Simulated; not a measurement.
# SrN2C, PBE: a self-consistent calculation at fixed positions

Program: an electronic-structure code (development build), plane waves with its own PAW datasets. The cell is strained, with displaced atoms. It was generated, and needn't be a real material.

## Input

Lengths are in Å, energies in eV and positions fractional. Keys for the starting density, mixing and convergence are left out.

```yaml
crystal:
  lattice:
    - [2.056505, 3.572488, -0.008266]
    - [-2.028179, 3.556134, 0.001327]
    - [-2.049716, 1.174873, 5.108856]
  atoms:
    - { symbol: Sr, position: [0.527828, 0.988084, 0.505879] }
    - { symbol: "N", position: [0.072106, 0.842443, 0.24465] }
    - { symbol: "N", position: [0.939713, 0.166629, 0.759189] }
    - { symbol: C, position: [0.002106, 0.017428, 0.008821] }
kpoints:
  mp_grid: { grid: [5, 6, 4], shift: [0.0, 0.5, 0.5] }
magnetization:
  spin_polarized: false
scf:
  occupations: { method: fermi_dirac }
  lower_state_search: "off"
hamiltonian:
  pseudopotentials: { kind: paw }
  xc: pbe
basis:
  ecutwfc: 420
```

## Result

- Free energy: -4566.4132 eV per cell, -1141.6033 eV per atom (its zero depends on the PAW datasets)
- Energy extrapolated to zero smearing: -4566.4132 eV per cell
- Valence electrons: 24
- k-points at the start of the run: 60
- Spin: not polarised

Electrons near each atom are the smooth valence density's integral over a sphere (radii in Å: Sr 1.40, N 1.02, C 1.06). The spheres may overlap, only waves up to 11 Å⁻¹ are summed, and the values aren't ionic charges.

| Atom | Electrons |
|---|---|
| Sr 1 | 8.01 |
| N 2 | 5.36 |
| N 3 | 5.22 |
| C 4 | 5.16 |

Long-wave Fourier components of the smooth valence density, as the integral over the cell of the density times exp(-iG·r), in electrons:

| h k l | d, Å | Re | Im |
|---|---|---|---|
| 0 0 1 | 5.105 | -3.73 | 0.13 |
| 1 1 0 | 3.473 | 3.46 | -0.17 |
| 1 0 0 | 3.460 | 4.26 | 0.64 |
| 0 1 1 | 3.444 | 3.82 | -0.89 |
| 1 0 -1 | 3.232 | 10.6 | -0.67 |
| 1 1 1 | 3.229 | 11.7 | -1.45 |
| 0 1 0 | 3.203 | 11.1 | 0.02 |
| 1 1 -1 | 2.611 | 2.41 | -0.17 |
| 0 1 2 | 2.600 | 2.88 | -0.24 |
| 1 0 1 | 2.599 | 3.34 | -0.85 |
| 0 0 2 | 2.553 | -0.52 | -0.34 |
| 1 0 -2 | 2.327 | -6.43 | 0.56 |
| 1 1 2 | 2.321 | -5.84 | 0.56 |
| 0 1 -1 | 2.311 | -6.09 | -0.31 |

This state isn't known to be the ground state.
